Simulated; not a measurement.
# Ga2SiMn3Ho3, a composed functional: a self-consistent calculation at fixed positions

Program: an electronic-structure code (development build), plane waves with its own PAW datasets. The cell is strained, with displaced atoms. It was generated, and needn't be a real material.

## Input

Lengths are in Å, energies in eV and positions fractional. Keys for the starting density, mixing and convergence are left out.

```yaml
crystal:
  lattice:
    - [3.605962, 5.898515, -0.060949]
    - [-3.512984, 5.844834, 0.027426]
    - [-0.053949, -0.011815, 4.298287]
  atoms:
    - { symbol: Ga, position: [0.315776, 0.304161, 0.969986] }
    - { symbol: Ga, position: [0.673374, 0.634986, 0.00767] }
    - { symbol: Si, position: [0.028806, 0.001243, 0.459604] }
    - { symbol: Mn, position: [0.288914, 0.713846, 0.972926] }
    - { symbol: Mn, position: [0.720784, 0.009225, 0.002057] }
    - { symbol: Mn, position: [0.994636, 0.24765, 0.054088] }
    - { symbol: Ho, position: [0.515933, 0.457669, 0.454833] }
    - { symbol: Ho, position: [0.458781, 0.975963, 0.509195] }
    - { symbol: Ho, position: [0.002301, 0.584957, 0.554873] }
kpoints:
  mp_grid: { grid: [3, 3, 4], shift: [0.5, 0.0, 0.0] }
magnetization:
  spin_polarized: false
scf:
  occupations: { method: fermi_dirac }
  lower_state_search: "off"
hamiltonian:
  pseudopotentials: { kind: paw }
  xc: { exchange: { b88: 0.9, slater: 0.1 }, correlation: pbe }
basis:
  ecutwfc: 420
```

## Result

- Free energy: -53830.3047 eV per cell, -5981.1450 eV per atom (its zero depends on the PAW datasets)
- Energy extrapolated to zero smearing: -53829.2148 eV per cell
- Valence electrons: 138
- k-points at the start of the run: 19
- Spin: not polarised

Electrons near each atom are the smooth valence density's integral over a sphere (radii in Å: Ga 1.40, Si 1.40, Mn 1.40, Ho 1.40). The spheres may overlap, only waves up to 11 Å⁻¹ are summed, and the values aren't ionic charges.

| Atom | Electrons |
|---|---|
| Ga 1 | 12.32 |
| Ga 2 | 12.31 |
| Si 3 | 3.16 |
| Mn 4 | 14.37 |
| Mn 5 | 14.21 |
| Mn 6 | 14.38 |
| Ho 7 | 19.08 |
| Ho 8 | 19.04 |
| Ho 9 | 19.00 |

Long-wave Fourier components of the smooth valence density, as its integral over the cell times exp(-iG·r), in electrons:

| h k l | d, Å | Re | Im |
|---|---|---|---|
| 1 0 0 | 6.128 | -17.2 | -3.43 |
| 0 1 0 | 6.045 | -13.5 | 3.89 |
| 1 1 0 | 5.871 | -11.7 | 1.46 |
| 0 0 1 | 4.297 | 7.60 | 0.62 |
| 1 0 -1 | 3.559 | 5.62 | 0.21 |
| 1 -1 0 | 3.558 | -6.01 | 9.96 |
| 0 1 1 | 3.533 | 1.40 | -8.69 |
| 1 0 1 | 3.479 | 15.4 | 6.56 |
| 1 1 -1 | 3.477 | 16.7 | 3.40 |
| 0 1 -1 | 3.472 | 16.2 | -6.96 |
| 1 1 1 | 3.459 | 2.62 | -14.6 |
| 2 1 0 | 3.452 | -8.36 | -5.06 |
| 1 2 0 | 3.408 | -14.1 | 2.07 |
| 2 0 0 | 3.064 | 20.2 | 4.37 |

This state isn't known to be the ground state.
